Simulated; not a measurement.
# Be6Ge2N2, PBE: a self-consistent calculation at fixed positions

Program: an electronic-structure code (development build), plane waves with its own PAW datasets. The cell is a known structure type with other elements put in, then strained and with its atoms displaced. It was generated, and needn't be a real material.

## Input

Lengths are in Å, energies in eV and positions fractional. Keys for the starting density, mixing and convergence are left out.

```yaml
crystal:
  lattice:
    - [4.805853, 0.014256, 0.014904]
    - [0.014256, 4.881172, 0.027764]
    - [0.011124, 0.020724, 3.657799]
  atoms:
    - { symbol: Be, position: [0.192309, 0.703295, 0.061741] }
    - { symbol: Be, position: [0.696105, 0.810726, 0.935777] }
    - { symbol: Be, position: [0.795005, 0.297602, 0.090892] }
    - { symbol: Be, position: [0.293975, 0.199525, 0.946152] }
    - { symbol: Ge, position: [0.015335, 0.504135, 0.54816] }
    - { symbol: Ge, position: [0.493676, 0.011325, 0.462486] }
    - { symbol: Be, position: [0.002107, 0.011841, 0.490851] }
    - { symbol: Be, position: [0.509846, 0.504227, 0.498961] }
    - { symbol: "N", position: [0.996588, 0.992303, 2.2e-05] }
    - { symbol: "N", position: [0.495149, 0.505859, 0.01261] }
kpoints:
  mp_grid: { grid: [4, 4, 5], shift: [0.5, 0.5, 0.0] }
magnetization:
  spin_polarized: false
scf:
  occupations: { method: fermi_dirac }
  lower_state_search: "off"
hamiltonian:
  pseudopotentials: { kind: paw }
  xc: pbe
basis:
  ecutwfc: 420
```

## Result

- Free energy: -9913.7495 eV per cell, -991.3749 eV per atom (its zero depends on the PAW datasets)
- Energy extrapolated to zero smearing: -9913.7159 eV per cell
- Valence electrons: 50
- k-points at the start of the run: 40
- Spin: not polarised

Electrons near each atom are the smooth valence density's integral over a sphere (radii in Å: Be 1.31, Ge 1.40, N 1.02). The spheres may overlap, only waves up to 11 Å⁻¹ are summed, and the values aren't ionic charges.

| Atom | Electrons |
|---|---|
| Be 1 | 3.07 |
| Be 2 | 2.91 |
| Be 3 | 2.81 |
| Be 4 | 2.86 |
| Ge 5 | 13.50 |
| Ge 6 | 13.54 |
| Be 7 | 2.69 |
| Be 8 | 2.67 |
| N 9 | 5.17 |
| N 10 | 5.12 |

Long-wave Fourier components of the smooth valence density, as its integral over the cell times exp(-iG·r), in electrons:

| h k l | d, Å | Re | Im |
|---|---|---|---|
| 0 1 0 | 4.881 | 0.10 | -0.26 |
| 1 0 0 | 4.806 | -0.01 | -1.59 |
| 0 0 1 | 3.658 | -11.6 | 0.14 |
| 1 1 0 | 3.434 | -12.1 | 1.77 |
| 1 -1 0 | 3.414 | -12.1 | -0.24 |
| 0 1 1 | 2.943 | -0.42 | -3.73 |
| 1 0 1 | 2.919 | 0.47 | 6.10 |
| 0 1 -1 | 2.911 | 0.28 | 5.28 |
| 1 0 -1 | 2.902 | -0.02 | -3.85 |
| 1 1 1 | 2.519 | 21.5 | -2.37 |
| 1 -1 -1 | 2.500 | 22.1 | 0.70 |
| 1 -1 1 | 2.491 | 21.2 | 0.20 |
| 1 1 -1 | 2.488 | 21.9 | 0.41 |
| 0 2 0 | 2.440 | 22.3 | -1.63 |

This state isn't known to be the ground state.
